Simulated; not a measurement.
# Sc4ZnSi2, r2SCAN: a self-consistent calculation at fixed positions

Program: an electronic-structure code (development build), plane waves with its own PAW datasets. The cell is a known structure type with other elements put in, then strained and with its atoms displaced. It was generated, and needn't be a real material.

## Input

Lengths are in Å, energies in eV and positions fractional. Keys for the starting density, mixing and convergence are left out.

```yaml
crystal:
  lattice:
    - [4.942472, -0.056193, -0.005508]
    - [2.422221, 4.274422, -0.023509]
    - [2.446326, 1.368774, 7.632493]
  atoms:
    - { symbol: Sc, position: [0.788311, 0.78796, 0.620831] }
    - { symbol: Sc, position: [0.21335, 0.208936, 0.361634] }
    - { symbol: Sc, position: [0.61781, 0.604331, 0.14723] }
    - { symbol: Sc, position: [0.385208, 0.368926, 0.844457] }
    - { symbol: Zn, position: [0.998575, 0.014078, 0.014065] }
    - { symbol: Si, position: [0.915142, 0.907933, 0.252277] }
    - { symbol: Si, position: [0.108064, 0.046109, 0.752116] }
kpoints:
  mp_grid: { grid: [4, 4, 3], shift: [0.5, 0.0, 0.0] }
magnetization:
  spin_polarized: false
scf:
  occupations: { method: fermi_dirac }
  lower_state_search: "off"
hamiltonian:
  pseudopotentials: { kind: paw }
  xc: r2scan
basis:
  ecutwfc: 500
```

## Result

- Free energy: -13165.2554 eV per cell, -1880.7508 eV per atom (its zero depends on the PAW datasets)
- Energy extrapolated to zero smearing: -13165.1702 eV per cell
- Valence electrons: 64
- k-points at the start of the run: 24
- Spin: not polarised

Electrons near each atom are the smooth valence density's integral over a sphere (radii in Å: Sc 1.40, Zn 1.40, Si 1.40). The spheres may overlap, only waves up to 11 Å⁻¹ are summed, and the values aren't ionic charges.

| Atom | Electrons |
|---|---|
| Sc 1 | 9.34 |
| Sc 2 | 9.33 |
| Sc 3 | 9.36 |
| Sc 4 | 9.34 |
| Zn 5 | 12.22 |
| Si 6 | 4.03 |
| Si 7 | 3.61 |

Long-wave Fourier components of the smooth valence density, as its integral over the cell times exp(-iG·r), in electrons:

| h k l | d, Å | Re | Im |
|---|---|---|---|
| 0 0 1 | 7.642 | 9.10 | -1.44 |
| 1 0 0 | 4.250 | 5.33 | -0.07 |
| 0 1 0 | 4.235 | 5.98 | -1.25 |
| 1 1 1 | 4.167 | 5.80 | -2.39 |
| 1 0 1 | 4.053 | 0.41 | -1.66 |
| 0 1 1 | 4.014 | -0.34 | -2.15 |
| 1 1 0 | 3.988 | -0.33 | -0.54 |
| 0 0 2 | 3.821 | -0.06 | -1.92 |
| 0 1 -1 | 3.457 | 1.65 | -1.38 |
| 1 0 -1 | 3.449 | 1.28 | 1.02 |
| 1 1 2 | 3.399 | 0.97 | -3.27 |
| 1 0 2 | 3.152 | 30.1 | 0.59 |
| 1 1 -1 | 3.125 | 29.8 | -0.18 |
| 0 1 2 | 3.122 | 29.4 | 0.43 |

This state isn't known to be the ground state.
